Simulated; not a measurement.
# Pd4Sb4Se4, a composed functional: a self-consistent calculation at fixed positions

Program: an electronic-structure code (development build), plane waves with its own PAW datasets. The cell is strained, with displaced atoms. It was generated, and needn't be a real material.

## Input

Lengths are in Å, energies in eV and positions fractional. Keys for the starting density, mixing and convergence are left out.

```yaml
crystal:
  lattice:
    - [6.588775, 0.115095, -0.041083]
    - [0.115095, 6.262092, 0.015579]
    - [-0.041083, 0.015579, 6.384695]
  atoms:
    - { symbol: Pd, position: [0.24663, 0.740397, 0.290573] }
    - { symbol: Pd, position: [0.246549, 0.288361, 0.733725] }
    - { symbol: Pd, position: [0.730099, 0.737928, 0.739854] }
    - { symbol: Pd, position: [0.735592, 0.220962, 0.234654] }
    - { symbol: Sb, position: [0.116707, 0.158069, 0.110391] }
    - { symbol: Sb, position: [0.348789, 0.865788, 0.621016] }
    - { symbol: Sb, position: [0.611173, 0.362696, 0.855937] }
    - { symbol: Sb, position: [0.902385, 0.628934, 0.398245] }
    - { symbol: Se, position: [0.647261, 0.842789, 0.114008] }
    - { symbol: Se, position: [0.862838, 0.106079, 0.62066] }
    - { symbol: Se, position: [0.133656, 0.613473, 0.866672] }
    - { symbol: Se, position: [0.385607, 0.393736, 0.353472] }
kpoints:
  mp_grid: { grid: [3, 3, 3], shift: [0.0, 0.5, 0.5] }
magnetization:
  spin_polarized: false
scf:
  occupations: { method: methfessel_paxton, width: 0.0313 }
  lower_state_search: "off"
hamiltonian:
  pseudopotentials: { kind: paw }
  xc:
    exchange: { pbe: { weight: 1.0, kappa: 0.931, mu: 0.1493 } }
    correlation: lda
basis:
  ecutwfc: 420
```

## Result

- Free energy: -75697.3519 eV per cell, -6308.1127 eV per atom (its zero depends on the PAW datasets)
- Energy extrapolated to zero smearing: -75697.3517 eV per cell
- Valence electrons: 196
- k-points at the start of the run: 14
- Spin: not polarised

Electrons near each atom are the smooth valence density's integral over a sphere (radii in Å: Pd 1.40, Sb 1.40, Se 1.40). The spheres may overlap, only waves up to 11 Å⁻¹ are summed, and the values aren't ionic charges.

| Atom | Electrons |
|---|---|
| Pd 1 | 17.61 |
| Pd 2 | 17.50 |
| Pd 3 | 17.47 |
| Pd 4 | 17.35 |
| Sb 5 | 13.02 |
| Sb 6 | 13.21 |
| Sb 7 | 13.11 |
| Sb 8 | 13.12 |
| Se 9 | 15.01 |
| Se 10 | 14.99 |
| Se 11 | 15.16 |
| Se 12 | 15.13 |

Long-wave Fourier components of the smooth valence density, as its integral over the cell times exp(-iG·r), in electrons:

| h k l | d, Å | Re | Im |
|---|---|---|---|
| 1 0 0 | 6.585 | -0.55 | -1.34 |
| 0 0 1 | 6.384 | -5.70 | 3.25 |
| 0 1 0 | 6.259 | -7.71 | 2.65 |
| 1 1 0 | 4.620 | 2.88 | 15.1 |
| 1 0 -1 | 4.613 | -2.55 | 2.64 |
| 1 0 1 | 4.555 | -1.50 | 7.79 |
| 0 1 1 | 4.481 | -1.45 | -8.23 |
| 0 1 -1 | 4.458 | 0.41 | -2.01 |
| 1 -1 0 | 4.458 | 2.76 | 13.4 |
| 1 1 -1 | 3.752 | -11.0 | 18.6 |
| 1 1 1 | 3.734 | -4.88 | -23.7 |
| 1 -1 -1 | 3.676 | 2.82 | -14.3 |
| 1 -1 1 | 3.634 | 3.96 | 23.5 |
| 2 0 0 | 3.293 | -51.3 | -6.97 |

This state isn't known to be the ground state.
